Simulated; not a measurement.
# Br4H, r2SCAN: a self-consistent calculation at fixed positions

Program: an electronic-structure code (development build), plane waves with its own PAW datasets. The cell is a known structure type with other elements put in, at an estimated volume. It was generated, and needn't be a real material.

## Input

Lengths are in Å, energies in eV and positions fractional. Keys for the starting density, mixing and convergence are left out.

```yaml
crystal:
  lattice:
    - [4.054486, 4.257492, 0.0]
    - [4.054486, -4.257492, 0.0]
    - [0.0, 0.0, -3.640805]
  atoms:
    - { symbol: Br, position: [0.1894, 0.8106, 0.5] }
    - { symbol: Br, position: [0.8106, 0.1894, 0.5] }
    - { symbol: H, position: [0.0, 0.0, 0.0] }
    - { symbol: Br, position: [0.2852, 0.2852, 0.0] }
    - { symbol: Br, position: [0.7148, 0.7148, 0.0] }
kpoints:
  mp_grid: { grid: [3, 3, 5], shift: [0.0, 0.0, 0.5] }
magnetization:
  spin_polarized: false
scf:
  occupations: { method: fermi_dirac }
  lower_state_search: "off"
hamiltonian:
  pseudopotentials: { kind: paw }
  xc: r2scan
basis:
  ecutwfc: 500
```

## Result

- Free energy: -11183.5598 eV per cell, -2236.7120 eV per atom (its zero depends on the PAW datasets)
- Energy extrapolated to zero smearing: -11183.4233 eV per cell
- Valence electrons: 29
- k-points at the start of the run: 12
- Spin: not polarised

Electrons near each atom are the smooth valence density's integral over a sphere (radii in Å: Br 1.40, H 0.66). The spheres may overlap, only waves up to 11 Å⁻¹ are summed, and the values aren't ionic charges.

| Atom | Electrons |
|---|---|
| Br 1 | 5.81 |
| Br 2 | 5.81 |
| H 3 | 0.36 |
| Br 4 | 5.79 |
| Br 5 | 5.79 |

Long-wave Fourier components of the smooth valence density, as its integral over the cell times exp(-iG·r), in electrons:

| h k l | d, Å | Re | Im |
|---|---|---|---|
| 0 1 0 | 5.872 | 2.45 | 0.00 |
| 1 0 0 | 5.872 | 2.45 | 0.00 |
| 1 -1 0 | 4.258 | 3.07 | 0.00 |
| 1 1 0 | 4.054 | 1.38 | 0.00 |
| 0 0 1 | 3.641 | 0.57 | 0.00 |
| 0 1 1 | 3.094 | -2.96 | 0.00 |
| 0 1 -1 | 3.094 | -2.96 | 0.00 |
| 1 0 1 | 3.094 | -2.96 | 0.00 |
| 1 0 -1 | 3.094 | -2.96 | 0.00 |
| 0 2 0 | 2.936 | -8.21 | 0.00 |
| 2 0 0 | 2.936 | -8.21 | 0.00 |
| 1 -1 1 | 2.767 | 8.50 | 0.00 |
| 1 -1 -1 | 2.767 | 8.50 | 0.00 |
| 1 1 1 | 2.709 | -8.15 | 0.00 |

This state isn't known to be the ground state.
